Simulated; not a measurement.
# CsEuCl3, PBE: a self-consistent calculation at fixed positions

Program: an electronic-structure code (development build), plane waves with its own PAW datasets. The cell is strained, with displaced atoms. It was generated, and needn't be a real material.

## Input

Lengths are in Å, energies in eV and positions fractional. Keys for the starting density, mixing and convergence are left out.

```yaml
crystal:
  lattice:
    - [5.718006, -0.058236, -0.077334]
    - [-0.058236, 5.5535, -0.064889]
    - [-0.077763, -0.065249, 5.66415]
  atoms:
    - { symbol: Cs, position: [0.021326, 0.998502, 0.99562] }
    - { symbol: Eu, position: [0.476999, 0.480635, 0.523566] }
    - { symbol: Cl, position: [0.447436, 0.43563, 0.975347] }
    - { symbol: Cl, position: [0.997905, 0.506525, 0.483336] }
    - { symbol: Cl, position: [0.528301, 0.992372, 0.491374] }
kpoints:
  mp_grid: { grid: [3, 3, 3], shift: [0.5, 0.0, 0.5] }
magnetization:
  spin_polarized: false
scf:
  occupations: { method: fermi_dirac }
  lower_state_search: "off"
hamiltonian:
  pseudopotentials: { kind: paw }
  xc: pbe
basis:
  ecutwfc: 420
```

## Result

- Free energy: -17679.6576 eV per cell, -3535.9315 eV per atom (its zero depends on the PAW datasets)
- Energy extrapolated to zero smearing: -17679.1861 eV per cell
- Valence electrons: 47
- k-points at the start of the run: 14
- Spin: not polarised

Electrons near each atom are the smooth valence density's integral over a sphere (radii in Å: Cs 1.40, Eu 1.40, Cl 1.28). The spheres may overlap, only waves up to 11 Å⁻¹ are summed, and the values aren't ionic charges.

| Atom | Electrons |
|---|---|
| Cs 1 | 6.67 |
| Eu 2 | 14.84 |
| Cl 3 | 6.26 |
| Cl 4 | 6.23 |
| Cl 5 | 6.24 |

Long-wave Fourier components of the smooth valence density, as its integral over the cell times exp(-iG·r), in electrons:

| h k l | d, Å | Re | Im |
|---|---|---|---|
| 1 0 0 | 5.715 | -13.1 | -3.67 |
| 0 0 1 | 5.661 | -13.4 | 2.22 |
| 0 1 0 | 5.551 | -12.9 | -3.42 |
| 1 0 -1 | 4.079 | 11.3 | 1.20 |
| 1 -1 0 | 4.025 | 11.8 | 0.08 |
| 0 1 -1 | 4.011 | 11.4 | 1.24 |
| 1 0 1 | 3.968 | 12.2 | -3.97 |
| 1 1 0 | 3.941 | 9.95 | 6.56 |
| 0 1 1 | 3.918 | 12.3 | -2.89 |
| 1 1 -1 | 3.290 | 5.17 | -3.87 |
| 1 -1 -1 | 3.284 | 4.88 | -4.63 |
| 1 -1 1 | 3.277 | 4.95 | 1.19 |
| 1 1 1 | 3.181 | 3.19 | 1.46 |
| 2 0 0 | 2.858 | 20.6 | 2.92 |

This state isn't known to be the ground state.
